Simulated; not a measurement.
# SrAs4Rh6, PBE: a self-consistent calculation at fixed positions

Program: an electronic-structure code (development build), plane waves with its own PAW datasets. The cell is a crystal's, with a point defect. It was generated, and needn't be a real material.

## Input

Lengths are in Å, energies in eV and positions fractional. Keys for the starting density, mixing and convergence are left out.

```yaml
crystal:
  lattice:
    - [7.348466, -0.038189, -0.039419]
    - [-3.707305, 6.232456, 0.01106]
    - [-0.02089, -0.005293, 3.772928]
  atoms:
    - { symbol: Sr, position: [0.029487, 0.986709, 0.93078] }
    - { symbol: As, position: [0.799702, 0.182812, 0.535887] }
    - { symbol: As, position: [0.383056, 0.21632, 0.576126] }
    - { symbol: Rh, position: [0.787491, 0.568628, 0.451389] }
    - { symbol: Rh, position: [0.554306, 0.446025, 0.935712] }
    - { symbol: Rh, position: [0.953465, 0.471394, 0.023078] }
    - { symbol: Rh, position: [0.534018, 0.089889, 0.135968] }
    - { symbol: As, position: [0.334882, 0.675866, 0.024414] }
    - { symbol: Rh, position: [0.17051, 0.782358, 0.525457] }
    - { symbol: As, position: [0.591005, 0.793202, 0.434235] }
    - { symbol: Rh, position: [0.189741, 0.396694, 0.531298] }
kpoints:
  mp_grid: { grid: [3, 3, 5], shift: [0.5, 0.5, 0.5] }
magnetization:
  spin_polarized: false
scf:
  occupations: { method: fermi_dirac }
  lower_state_search: "off"
hamiltonian:
  pseudopotentials: { kind: paw }
  xc: pbe
basis:
  ecutwfc: 420
```

## Result

- Free energy: -61383.8725 eV per cell, -5580.3520 eV per atom (its zero depends on the PAW datasets)
- Energy extrapolated to zero smearing: -61383.7300 eV per cell
- Valence electrons: 172
- k-points at the start of the run: 23
- Spin: not polarised

Electrons near each atom are the smooth valence density's integral over a sphere (radii in Å: Sr 1.40, As 1.40, Rh 1.40). The spheres may overlap, only waves up to 11 Å⁻¹ are summed, and the values aren't ionic charges.

| Atom | Electrons |
|---|---|
| Sr 1 | 8.32 |
| As 2 | 14.53 |
| As 3 | 15.19 |
| Rh 4 | 16.77 |
| Rh 5 | 17.01 |
| Rh 6 | 16.61 |
| Rh 7 | 16.59 |
| As 8 | 14.66 |
| Rh 9 | 16.52 |
| As 10 | 14.37 |
| Rh 11 | 16.52 |

Long-wave Fourier components of the smooth valence density, as its integral over the cell times exp(-iG·r), in electrons:

| h k l | d, Å | Re | Im |
|---|---|---|---|
| 1 -1 0 | 6.354 | -20.9 | -7.24 |
| 1 0 0 | 6.296 | -14.2 | -2.05 |
| 0 1 0 | 6.213 | -25.2 | -3.64 |
| 0 0 1 | 3.773 | -19.6 | -1.64 |
| 2 -1 0 | 3.674 | -5.08 | 1.11 |
| 1 -2 0 | 3.625 | -0.39 | 7.77 |
| 1 1 0 | 3.592 | -3.32 | 2.34 |
| 1 -1 -1 | 3.255 | -11.7 | -18.0 |
| 1 0 -1 | 3.252 | -17.5 | -7.54 |
| 1 -1 1 | 3.233 | -3.78 | 10.4 |
| 0 1 -1 | 3.229 | -16.8 | 5.05 |
| 1 0 1 | 3.221 | 2.78 | 6.58 |
| 0 1 1 | 3.221 | 2.76 | -3.92 |
| 2 -2 0 | 3.177 | -9.17 | -14.1 |

This state isn't known to be the ground state.
